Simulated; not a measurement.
# P8Rb6, LDA: a self-consistent calculation at fixed positions

Program: an electronic-structure code (development build), plane waves with its own PAW datasets. The cell is a known structure type with other elements put in, then strained and with its atoms displaced. It was generated, and needn't be a real material.

## Input

Lengths are in Å, energies in eV and positions fractional. Keys for the starting density, mixing and convergence are left out.

```yaml
crystal:
  lattice:
    - [-4.686683, 4.672403, 4.6546]
    - [4.694508, -4.670625, 4.660646]
    - [4.657598, 4.64154, -4.652822]
  atoms:
    - { symbol: P, position: [0.171106, 0.136502, 0.167821] }
    - { symbol: P, position: [0.843535, 0.527376, 0.059274] }
    - { symbol: P, position: [0.479422, 0.007993, 0.352024] }
    - { symbol: P, position: [0.978354, 0.818359, 0.514996] }
    - { symbol: P, position: [0.313781, 0.522844, 0.978672] }
    - { symbol: P, position: [0.669779, 0.662747, 0.68832] }
    - { symbol: P, position: [0.919878, 0.299253, 0.464811] }
    - { symbol: P, position: [0.478917, 0.017379, 0.845179] }
    - { symbol: Rb, position: [0.265721, 0.606713, 0.332041] }
    - { symbol: Rb, position: [0.351121, 0.232692, 0.592646] }
    - { symbol: Rb, position: [0.800441, 0.911643, 0.138199] }
    - { symbol: Rb, position: [0.109832, 0.74552, 0.891199] }
    - { symbol: Rb, position: [0.652351, 0.415932, 0.26766] }
    - { symbol: Rb, position: [0.867843, 0.105685, 0.741502] }
kpoints:
  mp_grid: { grid: [3, 3, 3], shift: [0.0, 0.5, 0.0] }
magnetization:
  spin_polarized: false
scf:
  occupations: { method: fermi_dirac }
  lower_state_search: "off"
hamiltonian:
  pseudopotentials: { kind: paw }
  xc: lda
basis:
  ecutwfc: 420
```

## Result

- Free energy: -24819.7694 eV per cell, -1772.8407 eV per atom (its zero depends on the PAW datasets)
- Energy extrapolated to zero smearing: -24819.5020 eV per cell
- Valence electrons: 94
- k-points at the start of the run: 14
- Spin: not polarised

Electrons near each atom are the smooth valence density's integral over a sphere (radii in Å: P 1.39, Rb 1.40). The spheres may overlap, only waves up to 11 Å⁻¹ are summed, and the values aren't ionic charges.

| Atom | Electrons |
|---|---|
| P 1 | 4.05 |
| P 2 | 3.97 |
| P 3 | 3.94 |
| P 4 | 3.97 |
| P 5 | 3.96 |
| P 6 | 3.96 |
| P 7 | 3.97 |
| P 8 | 3.87 |
| Rb 9 | 7.53 |
| Rb 10 | 7.54 |
| Rb 11 | 7.57 |
| Rb 12 | 7.57 |
| Rb 13 | 7.60 |
| Rb 14 | 7.52 |

Long-wave Fourier components of the smooth valence density, as its integral over the cell times exp(-iG·r), in electrons:

| h k l | d, Å | Re | Im |
|---|---|---|---|
| 1 -1 0 | 6.620 | 2.19 | -2.83 |
| 0 1 0 | 6.605 | 1.54 | 1.10 |
| 1 0 -1 | 6.594 | 3.50 | -1.86 |
| 1 0 0 | 6.588 | 3.81 | 1.58 |
| 0 1 -1 | 6.585 | -0.17 | 1.31 |
| 0 0 1 | 6.579 | -0.32 | -4.40 |
| 1 -1 -1 | 4.676 | -1.14 | 0.16 |
| 1 1 -1 | 4.658 | 3.91 | 5.73 |
| 1 -1 1 | 4.657 | -2.21 | 1.37 |
| 1 -2 0 | 3.823 | 3.35 | 8.95 |
| 2 -1 -1 | 3.819 | -0.62 | 15.2 |
| 1 -2 1 | 3.813 | -1.14 | -11.3 |
| 2 -1 0 | 3.812 | -0.24 | 9.39 |
| 0 2 -1 | 3.811 | -0.42 | 12.2 |

This state isn't known to be the ground state.
